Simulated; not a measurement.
# Cu4CdHo, a composed functional: a self-consistent calculation at fixed positions

Program: an electronic-structure code (development build), plane waves with its own PAW datasets. The cell is strained, with displaced atoms. It was generated, and needn't be a real material.

## Input

Lengths are in Å, energies in eV and positions fractional. Keys for the starting density, mixing and convergence are left out.

```yaml
crystal:
  lattice:
    - [0.002248, 3.64009, 3.570676]
    - [3.605915, 0.002948, 3.569976]
    - [3.58188, 3.615355, 0.026984]
  atoms:
    - { symbol: Cu, position: [0.43681, 0.367102, 0.404995] }
    - { symbol: Cu, position: [0.965486, 0.345121, 0.381577] }
    - { symbol: Cu, position: [0.348412, 0.32185, 0.934084] }
    - { symbol: Cu, position: [0.401824, 0.797924, 0.472852] }
    - { symbol: Cd, position: [0.974874, 0.041233, 0.997851] }
    - { symbol: Ho, position: [0.829834, 0.694276, 0.746415] }
kpoints:
  mp_grid: { grid: [4, 4, 5], shift: [0.5, 0.5, 0.0] }
magnetization:
  spin_polarized: false
scf:
  occupations: { method: fermi_dirac, width: 0.0906 }
  lower_state_search: "off"
hamiltonian:
  pseudopotentials: { kind: paw }
  xc: { exchange: { rpbe: 0.57, rpw86: 0.43 }, correlation: pbe }
basis:
  ecutwfc: 420
```

## Result

- Free energy: -46192.2653 eV per cell, -7698.7109 eV per atom (its zero depends on the PAW datasets)
- Energy extrapolated to zero smearing: -46191.9454 eV per cell
- Valence electrons: 117
- k-points at the start of the run: 40
- Spin: not polarised

Electrons near each atom are the smooth valence density's integral over a sphere (radii in Å: Cu 1.40, Cd 1.40, Ho 1.40). The spheres may overlap, only waves up to 11 Å⁻¹ are summed, and the values aren't ionic charges.

| Atom | Electrons |
|---|---|
| Cu 1 | 18.72 |
| Cu 2 | 18.87 |
| Cu 3 | 18.88 |
| Cu 4 | 18.73 |
| Cd 5 | 18.89 |
| Ho 6 | 19.14 |

Long-wave Fourier components of the smooth valence density, as its integral over the cell times exp(-iG·r), in electrons:

| h k l | d, Å | Re | Im |
|---|---|---|---|
| 1 1 1 | 4.160 | -8.46 | 6.40 |
| 1 0 0 | 4.156 | 1.71 | -8.89 |
| 0 1 0 | 4.155 | -12.7 | -13.6 |
| 0 0 1 | 4.118 | -11.1 | -0.03 |
| 1 0 1 | 3.626 | 8.83 | 5.64 |
| 0 1 1 | 3.593 | -2.32 | -9.37 |
| 1 1 0 | 3.557 | -3.33 | -0.14 |
| 1 -1 0 | 2.560 | 23.7 | 5.25 |
| 2 1 1 | 2.549 | 30.8 | 13.5 |
| 1 1 2 | 2.544 | 20.8 | -6.75 |
| 1 2 1 | 2.537 | 22.7 | 5.14 |
| 0 1 -1 | 2.529 | 32.3 | -13.7 |
| 1 0 -1 | 2.518 | 24.0 | -1.29 |
| 2 0 1 | 2.188 | -16.1 | -28.7 |

This state isn't known to be the ground state.
